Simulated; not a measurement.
# EuCo2As2H8Li2B2, PBE: a self-consistent calculation at fixed positions

Program: an electronic-structure code (development build), plane waves with its own PAW datasets. The cell is a stack of two films. It was generated, and needn't be a real material.

## Input

Lengths are in Å, energies in eV and positions fractional. Keys for the starting density, mixing and convergence are left out.

```yaml
crystal:
  lattice:
    - [3.910088, 0.021334, 0.06483]
    - [1.03549, 6.412362, -0.204838]
    - [0.130163, -0.272332, 7.692134]
  atoms:
    - { symbol: Eu, position: [0.672055, 0.144795, 0.225265] }
    - { symbol: Co, position: [0.921232, 0.59906, 0.34536] }
    - { symbol: Co, position: [0.374634, 0.69441, 0.119518] }
    - { symbol: As, position: [0.313565, 0.804175, 0.409584] }
    - { symbol: As, position: [0.991917, 0.504113, 0.05574] }
    - { symbol: H, position: [0.878055, 0.166395, 0.789182] }
    - { symbol: H, position: [0.325396, 0.679402, 0.587079] }
    - { symbol: Li, position: [0.108446, 0.418934, 0.694683] }
    - { symbol: Li, position: [0.113038, 0.933681, 0.689043] }
    - { symbol: B, position: [0.615521, 0.157806, 0.709096] }
    - { symbol: B, position: [0.122769, 0.670676, 0.932566] }
    - { symbol: H, position: [0.574747, 0.335696, 0.6158] }
    - { symbol: H, position: [0.93755, 0.530081, 0.934906] }
    - { symbol: H, position: [0.59047, 0.031168, 0.607103] }
    - { symbol: H, position: [0.922138, 0.818617, 0.932642] }
    - { symbol: H, position: [0.370974, 0.171343, 0.821002] }
    - { symbol: H, position: [0.357728, 0.676165, 0.80973] }
kpoints:
  mp_grid: { grid: [5, 3, 3], shift: [0.0, 0.5, 0.0] }
magnetization:
  spin_polarized: false
scf:
  occupations: { method: fermi_dirac }
  lower_state_search: "off"
hamiltonian:
  pseudopotentials: { kind: paw }
  xc: pbe
basis:
  ecutwfc: 420
```

## Result

- Free energy: -29560.2965 eV per cell, -1738.8410 eV per atom (its zero depends on the PAW datasets)
- Energy extrapolated to zero smearing: -29559.7576 eV per cell
- Valence electrons: 101
- k-points at the start of the run: 23
- Spin: not polarised

Electrons near each atom are the smooth valence density's integral over a sphere (radii in Å: Eu 1.40, Co 1.39, As 1.40, H 0.66, Li 1.40, B 1.15). The spheres may overlap, only waves up to 11 Å⁻¹ are summed, and the values aren't ionic charges.

| Atom | Electrons |
|---|---|
| Eu 1 | 14.67 |
| Co 2 | 16.74 |
| Co 3 | 17.32 |
| As 4 | 14.46 |
| As 5 | 15.77 |
| H 6 | 0.79 |
| H 7 | 0.66 |
| Li 8 | 2.73 |
| Li 9 | 3.06 |
| B 10 | 3.57 |
| B 11 | 4.59 |
| H 12 | 0.68 |
| H 13 | 1.84 |
| H 14 | 0.86 |
| H 15 | 0.84 |
| H 16 | 0.75 |
| H 17 | 0.70 |

Long-wave Fourier components of the smooth valence density, as its integral over the cell times exp(-iG·r), in electrons:

| h k l | d, Å | Re | Im |
|---|---|---|---|
| 0 0 1 | 7.675 | 6.68 | -38.0 |
| 0 1 0 | 6.395 | -18.0 | 25.8 |
| 0 1 -1 | 5.092 | -28.0 | -12.0 |
| 0 1 1 | 4.752 | 2.14 | 5.94 |
| 1 0 0 | 3.854 | 6.44 | -5.90 |
| 0 0 2 | 3.837 | -5.10 | -3.38 |
| 1 1 0 | 3.575 | 2.02 | 2.96 |
| 1 0 1 | 3.507 | 6.93 | 1.02 |
| 0 1 -2 | 3.397 | -2.57 | 12.8 |
| 1 0 -1 | 3.384 | -2.66 | -1.79 |
| 1 1 1 | 3.243 | -0.45 | 2.31 |
| 1 1 -1 | 3.238 | -0.87 | 3.99 |
| 0 2 0 | 3.197 | -6.39 | -25.8 |
| 0 1 2 | 3.193 | -19.2 | 14.9 |

This state isn't known to be the ground state.
